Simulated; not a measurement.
# Au3Ge4Cu4, PBE: a self-consistent calculation at fixed positions

Program: an electronic-structure code (development build), plane waves with its own PAW datasets. The cell is a known structure type with other elements put in, then strained and with its atoms displaced. It was generated, and needn't be a real material.

## Input

Lengths are in Å, energies in eV and positions fractional. Keys for the starting density, mixing and convergence are left out.

```yaml
crystal:
  lattice:
    - [-0.008469, 0.023605, 4.136984]
    - [-0.068064, -6.416472, -0.037311]
    - [6.823675, 3.267895, -2.063891]
  atoms:
    - { symbol: Au, position: [0.1487, 0.125909, 0.280575] }
    - { symbol: Au, position: [0.82492, 0.844163, 0.737643] }
    - { symbol: Au, position: [0.015826, 0.51986, 0.999718] }
    - { symbol: Ge, position: [0.23567, 0.737804, 0.456911] }
    - { symbol: Ge, position: [0.782239, 0.296122, 0.588107] }
    - { symbol: Cu, position: [0.318229, 0.119366, 0.639662] }
    - { symbol: Cu, position: [0.738086, 0.826976, 0.330199] }
    - { symbol: Cu, position: [0.338753, 0.544822, 0.672415] }
    - { symbol: Cu, position: [0.682921, 0.504713, 0.350035] }
    - { symbol: Ge, position: [0.511425, 0.797014, 0.980748] }
    - { symbol: Ge, position: [0.493294, 0.173981, 0.982278] }
kpoints:
  mp_grid: { grid: [5, 3, 3], shift: [0.5, 0.5, 0.0] }
magnetization:
  spin_polarized: false
scf:
  occupations: { method: fermi_dirac }
  lower_state_search: "off"
hamiltonian:
  pseudopotentials: { kind: paw }
  xc: pbe
basis:
  ecutwfc: 420
```

## Result

- Free energy: -83125.0860 eV per cell, -7556.8260 eV per atom (its zero depends on the PAW datasets)
- Energy extrapolated to zero smearing: -83125.0153 eV per cell
- Valence electrons: 189
- k-points at the start of the run: 23
- Spin: not polarised

Electrons near each atom are the smooth valence density's integral over a sphere (radii in Å: Au 1.40, Ge 1.40, Cu 1.40). The spheres may overlap, only waves up to 11 Å⁻¹ are summed, and the values aren't ionic charges.

| Atom | Electrons |
|---|---|
| Au 1 | 17.78 |
| Au 2 | 17.88 |
| Au 3 | 17.70 |
| Ge 4 | 13.32 |
| Ge 5 | 12.98 |
| Cu 6 | 18.81 |
| Cu 7 | 18.83 |
| Cu 8 | 18.93 |
| Cu 9 | 18.76 |
| Ge 10 | 13.15 |
| Ge 11 | 12.85 |

Long-wave Fourier components of the smooth valence density, as its integral over the cell times exp(-iG·r), in electrons:

| h k l | d, Å | Re | Im |
|---|---|---|---|
| 0 0 1 | 6.784 | -24.2 | 5.95 |
| 0 1 -1 | 5.848 | -3.15 | 0.57 |
| 0 1 0 | 5.753 | -4.15 | 14.3 |
| 1 0 -1 | 3.962 | -16.7 | 10.7 |
| 1 0 0 | 3.952 | -12.8 | 2.39 |
| 0 1 -2 | 3.734 | 11.9 | -2.22 |
| 0 1 1 | 3.660 | 5.10 | -0.88 |
| 1 -1 0 | 3.495 | 14.4 | -6.50 |
| 1 1 -1 | 3.458 | 0.35 | 7.24 |
| 0 0 2 | 3.392 | -2.68 | 3.58 |
| 0 2 -1 | 3.208 | 1.82 | 1.08 |
| 1 -1 1 | 3.117 | -27.2 | -4.33 |
| 1 1 -2 | 3.100 | -10.5 | 4.91 |
| 1 -1 -1 | 3.097 | -9.88 | 19.9 |

This state isn't known to be the ground state.
